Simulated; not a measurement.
# Pr3InO, PBE: a self-consistent calculation at fixed positions

Program: an electronic-structure code (development build), plane waves with its own PAW datasets. The cell is strained, with displaced atoms. It was generated, and needn't be a real material.

## Input

Lengths are in Å, energies in eV and positions fractional. Keys for the starting density, mixing and convergence are left out.

```yaml
crystal:
  lattice:
    - [5.015384, 0.014461, 0.001771]
    - [0.014461, 5.001339, -0.020727]
    - [0.001771, -0.020727, 4.964571]
  atoms:
    - { symbol: Pr, position: [0.994453, 0.495992, 0.511468] }
    - { symbol: Pr, position: [0.477741, 0.010935, 0.480539] }
    - { symbol: Pr, position: [0.548426, 0.49929, 0.953756] }
    - { symbol: In, position: [0.989583, 0.025359, 0.001723] }
    - { symbol: O, position: [0.511799, 0.485411, 0.50584] }
kpoints:
  mp_grid: { grid: [4, 4, 4], shift: [0.0, 0.5, 0.5] }
magnetization:
  spin_polarized: false
scf:
  occupations: { method: fermi_dirac }
  lower_state_search: "off"
hamiltonian:
  pseudopotentials: { kind: paw }
  xc: pbe
basis:
  ecutwfc: 420
```

## Result

- Free energy: -26971.5112 eV per cell, -5394.3022 eV per atom (its zero depends on the PAW datasets)
- Energy extrapolated to zero smearing: -26970.9247 eV per cell
- Valence electrons: 58
- k-points at the start of the run: 32
- Spin: not polarised

Electrons near each atom are the smooth valence density's integral over a sphere (radii in Å: Pr 1.40, In 1.40, O 0.95). The spheres may overlap, only waves up to 11 Å⁻¹ are summed, and the values aren't ionic charges.

| Atom | Electrons |
|---|---|
| Pr 1 | 10.52 |
| Pr 2 | 10.50 |
| Pr 3 | 10.57 |
| In 4 | 11.50 |
| O 5 | 5.68 |

Long-wave Fourier components of the smooth valence density, as its integral over the cell times exp(-iG·r), in electrons:

| h k l | d, Å | Re | Im |
|---|---|---|---|
| 1 0 0 | 5.015 | -3.61 | 2.94 |
| 0 1 0 | 5.001 | -4.25 | -3.10 |
| 0 0 1 | 4.964 | -4.38 | 2.32 |
| 1 1 0 | 3.552 | 6.31 | -3.67 |
| 0 1 -1 | 3.538 | 6.85 | 3.30 |
| 1 -1 0 | 3.531 | 6.15 | -2.46 |
| 1 0 1 | 3.530 | 6.31 | 2.00 |
| 1 0 -1 | 3.527 | 7.82 | 3.71 |
| 0 1 1 | 3.509 | 6.78 | -3.88 |
| 1 1 -1 | 2.896 | 17.8 | -3.37 |
| 1 -1 1 | 2.886 | 18.4 | 3.72 |
| 1 1 1 | 2.881 | 18.6 | 0.24 |
| 1 -1 -1 | 2.869 | 17.4 | 0.17 |
| 2 0 0 | 2.508 | 21.6 | -0.71 |

This state isn't known to be the ground state.
